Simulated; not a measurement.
# Fe2CoGe, PBE: a self-consistent calculation at fixed positions

Program: an electronic-structure code (development build), plane waves with its own PAW datasets. The cell is a known structure type with other elements put in, at an estimated volume. It was generated, and needn't be a real material.

## Input

Lengths are in Å, energies in eV and positions fractional. Keys for the starting density, mixing and convergence are left out.

```yaml
crystal:
  lattice:
    - [3.84796923, 0.0, 0.0]
    - [0.0, 3.84796923, 0.0]
    - [0.0, 0.0, 3.84796923]
  atoms:
    - { symbol: Fe, position: [0.0, 0.0, 0.0], spin: 3.1, spin_axis: [0.63757, -0.59885, -0.48464] }
    - { symbol: Co, position: [0.0, 0.5, 0.5], spin: 2.32, spin_axis: [-0.74189, -0.58158, -0.33371] }
    - { symbol: Fe, position: [0.5, 0.0, 0.5], spin: 3.1, spin_axis: [0.6003, -0.74191, 0.29868] }
    - { symbol: Ge, position: [0.5, 0.5, 0.0] }
kpoints:
  mp_grid: { grid: [5, 5, 5], shift: [0.0, 0.0, 0.0] }
magnetization:
  noncollinear: true
  spin_orbit: false
scf:
  occupations: { method: fermi_dirac }
hamiltonian:
  pseudopotentials: { kind: paw }
  xc: pbe
basis:
  ecutwfc: 420
```

## Result

The moments were held by a constraint that the input above leaves out: spin_locking {"lock_directions": true}.

- Free energy: -18381.5439 eV per cell, -4595.3860 eV per atom (its zero depends on the PAW datasets)
- Energy extrapolated to zero smearing: -18381.4702 eV per cell
- Valence electrons: 63
- k-points at the start of the run: 27
- Spin: spinor wavefunctions
- Total spin moment of the cell: about (3.3, -3.5, -0.5) μB

Electrons near each atom are the smooth valence density's integral over a sphere (radii in Å: Fe 1.40, Co 1.39, Ge 1.40). The spheres may overlap, only waves up to 11 Å⁻¹ are summed, and the values aren't ionic charges. The spin moments are the program's own, under a smooth weight round each atom that overlaps its neighbours', so an atom can show some of a neighbour's spin and they needn't add up to the total.

| Atom | Electrons | Spin moment (x, y, z), μB |
|---|---|---|
| Fe 1 | 15.47 | 1.64, -1.54, -1.24 |
| Co 2 | 16.59 | 0.01, -0.01, 0.00 |
| Fe 3 | 15.47 | 1.54, -1.91, 0.76 |
| Ge 4 | 13.05 | -0.03, 0.04, 0.01 |

Long-wave Fourier components of the smooth valence density, as the integral over the cell of the density times exp(-iG·r), in electrons:

| h k l | d, Å | Re | Im |
|---|---|---|---|
| 0 0 1 | 3.848 | -3.16 | 0.00 |
| 0 1 0 | 3.848 | 0.78 | 0.00 |
| 1 0 0 | 3.848 | 3.16 | 0.00 |
| 0 1 1 | 2.721 | 2.82 | 0.00 |
| 0 1 -1 | 2.721 | 2.82 | 0.00 |
| 1 0 1 | 2.721 | 0.38 | 0.00 |
| 1 0 -1 | 2.721 | 0.38 | 0.00 |
| 1 1 0 | 2.721 | -2.82 | 0.00 |
| 1 -1 0 | 2.721 | -2.82 | 0.00 |
| 1 1 1 | 2.222 | 36.7 | 0.00 |
| 1 1 -1 | 2.222 | 36.7 | 0.00 |
| 1 -1 1 | 2.222 | 36.7 | 0.00 |
| 1 -1 -1 | 2.222 | 36.7 | 0.00 |
| 0 0 2 | 1.924 | 32.3 | 0.00 |
